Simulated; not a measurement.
# K2F6Cr2, r2SCAN: a self-consistent calculation at fixed positions

Program: an electronic-structure code (development build), plane waves with its own PAW datasets. The cell is a known structure type with other elements put in, at an estimated volume. It was generated, and needn't be a real material.

## Input

Lengths are in Å, energies in eV and positions fractional. Keys for the starting density, mixing and convergence are left out.

```yaml
crystal:
  lattice:
    - [4.12682218, 4.12682218, 0.0]
    - [0.0, 4.12682218, 4.12682218]
    - [4.12682218, 0.0, 4.12682218]
  atoms:
    - { symbol: K, position: [0.0, 0.0, 0.0] }
    - { symbol: K, position: [0.5, 0.5, 0.5] }
    - { symbol: F, position: [0.0, 0.5, 0.0] }
    - { symbol: F, position: [0.5, 0.0, 0.5] }
    - { symbol: F, position: [0.0, 0.0, 0.5] }
    - { symbol: F, position: [0.5, 0.5, 0.0] }
    - { symbol: F, position: [0.0, 0.5, 0.5] }
    - { symbol: F, position: [0.5, 0.0, 0.0] }
    - { symbol: Cr, position: [0.25, 0.25, 0.25] }
    - { symbol: Cr, position: [0.75, 0.75, 0.75] }
kpoints:
  mp_grid: { grid: [4, 4, 4], shift: [0.0, 0.0, 0.0] }
magnetization:
  spin_polarized: true
scf:
  occupations: { method: fermi_dirac }
hamiltonian:
  pseudopotentials: { kind: paw }
  xc: r2scan
total_charge: -1
basis:
  ecutwfc: 500
```

## Result

- Free energy: -14710.2764 eV per cell, -1471.0276 eV per atom (its zero depends on the PAW datasets)
- Energy extrapolated to zero smearing: -14710.2490 eV per cell
- Valence electrons: 89
- k-points at the start of the run: 8
- Spin: collinear
- Total spin moment of the cell: about 9.0 μB

Electrons near each atom are the smooth valence density's integral over a sphere (radii in Å: K 1.40, F 0.96, Cr 1.40). The spheres may overlap, only waves up to 11 Å⁻¹ are summed, and the values aren't ionic charges. The spin moments are the program's own, from other spheres that don't overlap.

| Atom | Electrons | Spin moment, μB |
|---|---|---|
| K 1 | 7.85 | 0.01 |
| K 2 | 7.85 | 0.01 |
| F 3 | 6.78 | 0.05 |
| F 4 | 6.78 | 0.05 |
| F 5 | 6.78 | 0.05 |
| F 6 | 6.78 | 0.05 |
| F 7 | 6.78 | 0.05 |
| F 8 | 6.78 | 0.05 |
| Cr 9 | 13.64 | 3.46 |
| Cr 10 | 13.64 | 3.46 |

Long-wave Fourier components of the smooth valence density, as its integral over the cell times exp(-iG·r), in electrons:

| h k l | d, Å | Re | Im |
|---|---|---|---|
| 0 1 1 | 4.127 | -22.1 | 0.00 |
| 1 0 1 | 4.127 | -22.1 | 0.00 |
| 1 1 0 | 4.127 | -22.1 | 0.00 |
| 0 1 -1 | 2.918 | 17.6 | 0.00 |
| 1 0 -1 | 2.918 | 17.6 | 0.00 |
| 1 1 2 | 2.918 | 17.6 | 0.00 |
| 1 2 1 | 2.918 | 17.6 | 0.00 |
| 1 -1 0 | 2.918 | 17.6 | 0.00 |
| 2 1 1 | 2.918 | 17.6 | 0.00 |
| 0 0 2 | 2.383 | 20.1 | 0.00 |
| 0 2 0 | 2.383 | 20.1 | 0.00 |
| 2 0 0 | 2.383 | 20.1 | 0.00 |
| 2 2 2 | 2.383 | 20.1 | 0.00 |
| 0 2 2 | 2.063 | 45.3 | 0.00 |

This state isn't known to be the ground state.
